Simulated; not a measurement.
# LaNi5, r2SCAN: a self-consistent calculation at fixed positions

Program: an electronic-structure code (development build), plane waves with its own PAW datasets. The cell is a known structure type with other elements put in, then strained and with its atoms displaced. It was generated, and needn't be a real material.

## Input

Lengths are in Å, energies in eV and positions fractional. Keys for the starting density, mixing and convergence are left out.

```yaml
crystal:
  lattice:
    - [2.508904, 4.41131, 0.01367]
    - [-2.520114, 4.417782, 0.02203]
    - [-0.006508, 0.016045, 3.918412]
  atoms:
    - { symbol: La, position: [0.003563, 0.044416, 0.005692] }
    - { symbol: Ni, position: [0.35003, 0.333266, 0.995664] }
    - { symbol: Ni, position: [0.723976, 0.645084, 0.049564] }
    - { symbol: Ni, position: [0.443479, 0.544781, 0.50262] }
    - { symbol: Ni, position: [0.517112, 0.949676, 0.514634] }
    - { symbol: Ni, position: [0.02528, 0.529221, 0.520158] }
kpoints:
  mp_grid: { grid: [4, 4, 5], shift: [0.0, 0.5, 0.5] }
magnetization:
  spin_polarized: false
scf:
  occupations: { method: fermi_dirac }
  lower_state_search: "off"
hamiltonian:
  pseudopotentials: { kind: paw }
  xc: r2scan
basis:
  ecutwfc: 500
```

## Result

- Free energy: -35491.5429 eV per cell, -5915.2572 eV per atom (its zero depends on the PAW datasets)
- Energy extrapolated to zero smearing: -35491.4096 eV per cell
- Valence electrons: 101
- k-points at the start of the run: 40
- Spin: not polarised

Electrons near each atom are the smooth valence density's integral over a sphere (radii in Å: La 1.40, Ni 1.38). The spheres may overlap, only waves up to 11 Å⁻¹ are summed, and the values aren't ionic charges.

| Atom | Electrons |
|---|---|
| La 1 | 8.35 |
| Ni 2 | 17.86 |
| Ni 3 | 17.92 |
| Ni 4 | 17.92 |
| Ni 5 | 17.85 |
| Ni 6 | 18.02 |

Long-wave Fourier components of the smooth valence density, as its integral over the cell times exp(-iG·r), in electrons:

| h k l | d, Å | Re | Im |
|---|---|---|---|
| 1 1 0 | 4.414 | -25.3 | 4.03 |
| 0 1 0 | 4.375 | -26.7 | 9.09 |
| 1 0 0 | 4.365 | -20.0 | -3.63 |
| 0 0 1 | 3.918 | -9.79 | -0.89 |
| 1 1 1 | 2.942 | -2.01 | -1.02 |
| 0 1 1 | 2.929 | 5.23 | -11.5 |
| 1 1 -1 | 2.919 | 5.47 | -0.87 |
| 1 0 1 | 2.917 | 11.2 | 7.60 |
| 1 0 -1 | 2.914 | 1.99 | 6.48 |
| 0 1 -1 | 2.909 | -0.41 | -14.4 |
| 1 2 0 | 2.543 | 14.9 | -13.9 |
| 2 1 0 | 2.537 | 15.3 | -8.29 |
| 1 -1 0 | 2.514 | 12.1 | 5.64 |
| 2 2 0 | 2.207 | 23.4 | 0.90 |

This state isn't known to be the ground state.
